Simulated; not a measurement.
# YbMn2Sb2, r2SCAN: a self-consistent calculation at fixed positions

Program: an electronic-structure code (development build), plane waves with its own PAW datasets. The cell is strained, with displaced atoms. It was generated, and needn't be a real material.

## Input

Lengths are in Å, energies in eV and positions fractional. Keys for the starting density, mixing and convergence are left out.

```yaml
crystal:
  lattice:
    - [4.555709, 0.010949, 0.051162]
    - [-2.268372, 4.02145, -0.029531]
    - [0.084165, -0.007502, 7.536432]
  atoms:
    - { symbol: Yb, position: [0.982781, 0.965988, 0.979051] }
    - { symbol: Mn, position: [0.33521, 0.675534, 0.636939] }
    - { symbol: Mn, position: [0.61697, 0.270498, 0.389221] }
    - { symbol: Sb, position: [0.327457, 0.641302, 0.270622] }
    - { symbol: Sb, position: [0.654527, 0.363311, 0.719238] }
kpoints:
  mp_grid: { grid: [5, 5, 3], shift: [0.0, 0.5, 0.0] }
magnetization:
  spin_polarized: false
scf:
  occupations: { method: fermi_dirac }
  lower_state_search: standard
hamiltonian:
  pseudopotentials: { kind: paw }
  xc: r2scan
basis:
  ecutwfc: 500
```

## Result

- Free energy: -34609.1868 eV per cell, -6921.8374 eV per atom (its zero depends on the PAW datasets)
- Energy extrapolated to zero smearing: -34608.9894 eV per cell
- Valence electrons: 84
- k-points at the start of the run: 38
- Spin: not polarised

Electrons near each atom are the smooth valence density's integral over a sphere (radii in Å: Yb 1.40, Mn 1.40, Sb 1.40). The spheres may overlap, only waves up to 11 Å⁻¹ are summed, and the values aren't ionic charges.

| Atom | Electrons |
|---|---|
| Yb 1 | 21.88 |
| Mn 2 | 14.17 |
| Mn 3 | 14.18 |
| Sb 4 | 13.14 |
| Sb 5 | 13.28 |

Long-wave Fourier components of the smooth valence density, as its integral over the cell times exp(-iG·r), in electrons:

| h k l | d, Å | Re | Im |
|---|---|---|---|
| 0 0 1 | 7.535 | -2.35 | 4.43 |
| 0 1 0 | 4.027 | -2.53 | 3.05 |
| 1 0 0 | 3.973 | -7.52 | -0.88 |
| 1 -1 0 | 3.957 | -1.55 | -2.22 |
| 0 0 2 | 3.768 | -1.83 | 3.50 |
| 0 1 -1 | 3.555 | 24.1 | 7.12 |
| 0 1 1 | 3.549 | 23.6 | 5.45 |
| 1 0 1 | 3.542 | 24.6 | 4.40 |
| 1 -1 1 | 3.533 | 33.2 | 2.95 |
| 1 0 -1 | 3.488 | 34.2 | -0.45 |
| 1 -1 -1 | 3.474 | 21.7 | -3.45 |
| 1 0 2 | 2.759 | 11.7 | 7.44 |
| 1 -1 2 | 2.757 | 31.4 | -0.48 |
| 0 1 -2 | 2.754 | 11.9 | -8.07 |

This state isn't known to be the ground state.
